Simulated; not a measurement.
# S4GaInCd, a composed functional: a self-consistent calculation at fixed positions

Program: an electronic-structure code (development build), plane waves with its own PAW datasets. The cell is strained, with displaced atoms. It was generated, and needn't be a real material.

## Input

Lengths are in Å, energies in eV and positions fractional. Keys for the starting density, mixing and convergence are left out.

```yaml
crystal:
  lattice:
    - [3.871928, -0.013722, 0.003035]
    - [-1.947848, 3.33383, -0.005561]
    - [0.009866, -0.015175, 12.46468]
  atoms:
    - { symbol: S, position: [0.981696, 0.021669, 0.344831] }
    - { symbol: S, position: [0.33585, 0.67517, 0.105328] }
    - { symbol: Ga, position: [0.364998, 0.705922, 0.283623] }
    - { symbol: In, position: [0.333818, 0.695909, 0.805155] }
    - { symbol: Cd, position: [0.983609, 0.001211, 0.533749] }
    - { symbol: S, position: [0.695748, 0.366896, 0.917941] }
    - { symbol: S, position: [0.299084, 0.624912, 0.617401] }
kpoints:
  mp_grid: { grid: [3, 3, 1], shift: [0, 0, 0] }
magnetization:
  spin_polarized: false
scf:
  occupations: { method: fermi_dirac, width: 0.0185 }
hamiltonian:
  pseudopotentials: { kind: paw }
  xc: { exchange: pbe, correlation: pbe, exx: { coeff: 0.319 } }
basis:
  ecutwfc: 420
```

## Result

The hybrid ran on the mesh above. Its free energy and density were then corrected to a 5×5×2 mesh, by adding the change that a PBE run showed between the two meshes.

- Free energy: -21256.9157 eV per cell, -3036.7022 eV per atom (its zero depends on the PAW datasets)
- Valence electrons: 70
- k-points at the start of the run: 5
- Spin: not polarised

Electrons near each atom are the smooth valence density's integral over a sphere (radii in Å: S 1.32, Ga 1.40, In 1.40, Cd 1.40). The spheres may overlap, only waves up to 11 Å⁻¹ are summed, and the values aren't ionic charges.

| Atom | Electrons |
|---|---|
| S 1 | 5.55 |
| S 2 | 5.14 |
| Ga 3 | 12.25 |
| In 4 | 11.45 |
| Cd 5 | 18.99 |
| S 6 | 5.11 |
| S 7 | 5.59 |

Long-wave Fourier components of the smooth valence density, as its integral over the cell times exp(-iG·r), in electrons:

| h k l | d, Å | Re | Im |
|---|---|---|---|
| 0 0 1 | 12.465 | -15.2 | 1.80 |
| 0 0 2 | 6.232 | -0.35 | 3.27 |
| 0 0 3 | 4.155 | -10.4 | 15.5 |
| 1 -1 0 | 3.357 | 2.34 | 19.4 |
| 1 0 0 | 3.336 | 3.44 | -15.1 |
| 0 1 0 | 3.327 | 6.45 | 19.0 |
| 1 -1 1 | 3.244 | -14.1 | -3.89 |
| 1 -1 -1 | 3.239 | -20.7 | -3.79 |
| 1 0 1 | 3.223 | -18.2 | 2.64 |
| 1 0 -1 | 3.223 | -15.3 | -2.56 |
| 0 1 -1 | 3.216 | -19.6 | 0.63 |
| 0 1 1 | 3.212 | -14.1 | -1.49 |
| 0 0 4 | 3.116 | 7.62 | -26.2 |
| 1 -1 2 | 2.959 | 17.9 | -17.2 |

This state isn't known to be the ground state.
